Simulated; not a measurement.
# Fe2C2O6, HSE06: a self-consistent calculation at fixed positions

Program: an electronic-structure code (development build), plane waves with its own PAW datasets. The cell matches entry 9014367 of the Crystallography Open Database, at 1.017 times its volume per atom.

## Input

Lengths are in Å, energies in eV and positions fractional. Keys for the starting density, mixing and convergence are left out.

```yaml
crystal:
  lattice:
    - [4.370204, 0.0, 0.0]
    - [-2.185102, 3.784708, 0.0]
    - [-2.185102, 1.261569, 4.196048]
  atoms:
    - { symbol: Fe, position: [0.0, 0.0, 0.0] }
    - { symbol: Fe, position: [0.5, 0.5, 0.5] }
    - { symbol: C, position: [0.25, 0.75, 0.75] }
    - { symbol: C, position: [0.75, 0.25, 0.25] }
    - { symbol: O, position: [0.5404, 0.75, 0.75] }
    - { symbol: O, position: [0.25, 0.0404, 0.75] }
    - { symbol: O, position: [0.9596, 0.4596, 0.75] }
    - { symbol: O, position: [0.4596, 0.25, 0.25] }
    - { symbol: O, position: [0.75, 0.9596, 0.25] }
    - { symbol: O, position: [0.0404, 0.5404, 0.25] }
kpoints:
  mp_grid: { grid: [3, 3, 3], shift: [0, 0, 0] }
magnetization:
  spin_polarized: false
scf:
  occupations: { method: fermi_dirac }
hamiltonian:
  pseudopotentials: { kind: paw }
  xc: hse06
total_charge: -1
basis:
  ecutwfc: 420
```

## Result

The hybrid ran on the mesh above. Its free energy and density were then corrected to a 5×5×4 mesh, by adding the change that a PBE run showed between the two meshes.

- Free energy: -12842.0826 eV per cell, -1284.2083 eV per atom (its zero depends on the PAW datasets)
- Valence electrons: 77
- k-points at the start of the run: 6
- Spin: not polarised

Electrons near each atom are the smooth valence density's integral over a sphere (radii in Å: Fe 1.40, C 1.06, O 0.95). The spheres may overlap, only waves up to 11 Å⁻¹ are summed, and the values aren't ionic charges.

| Atom | Electrons |
|---|---|
| Fe 1 | 17.63 |
| Fe 2 | 17.63 |
| C 3 | 6.31 |
| C 4 | 6.31 |
| O 5 | 6.21 |
| O 6 | 6.21 |
| O 7 | 6.21 |
| O 8 | 6.21 |
| O 9 | 6.21 |
| O 10 | 6.21 |

Long-wave Fourier components of the smooth valence density, as its integral over the cell times exp(-iG·r), in electrons:

| h k l | d, Å | Re | Im |
|---|---|---|---|
| 0 1 1 | 3.244 | 14.8 | 0.00 |
| 1 0 -1 | 3.244 | 14.8 | 0.00 |
| 1 -1 0 | 3.244 | 14.8 | 0.00 |
| 0 1 -1 | 2.420 | 26.9 | 0.00 |
| 1 0 1 | 2.420 | 26.9 | 0.00 |
| 1 -1 -2 | 2.420 | 26.9 | 0.00 |
| 2 -1 -1 | 2.185 | 11.7 | 0.00 |
| 1 1 0 | 2.185 | 11.7 | 0.00 |
| 1 -2 -1 | 2.185 | 11.7 | 0.00 |
| 0 0 2 | 2.098 | -4.14 | 0.00 |
| 1 1 1 | 1.938 | 14.3 | 0.00 |
| 1 -2 -2 | 1.938 | -14.3 | 0.00 |
| 2 -1 0 | 1.938 | -14.3 | 0.00 |
| 2 -1 -2 | 1.938 | 14.3 | 0.00 |

This state isn't known to be the ground state.
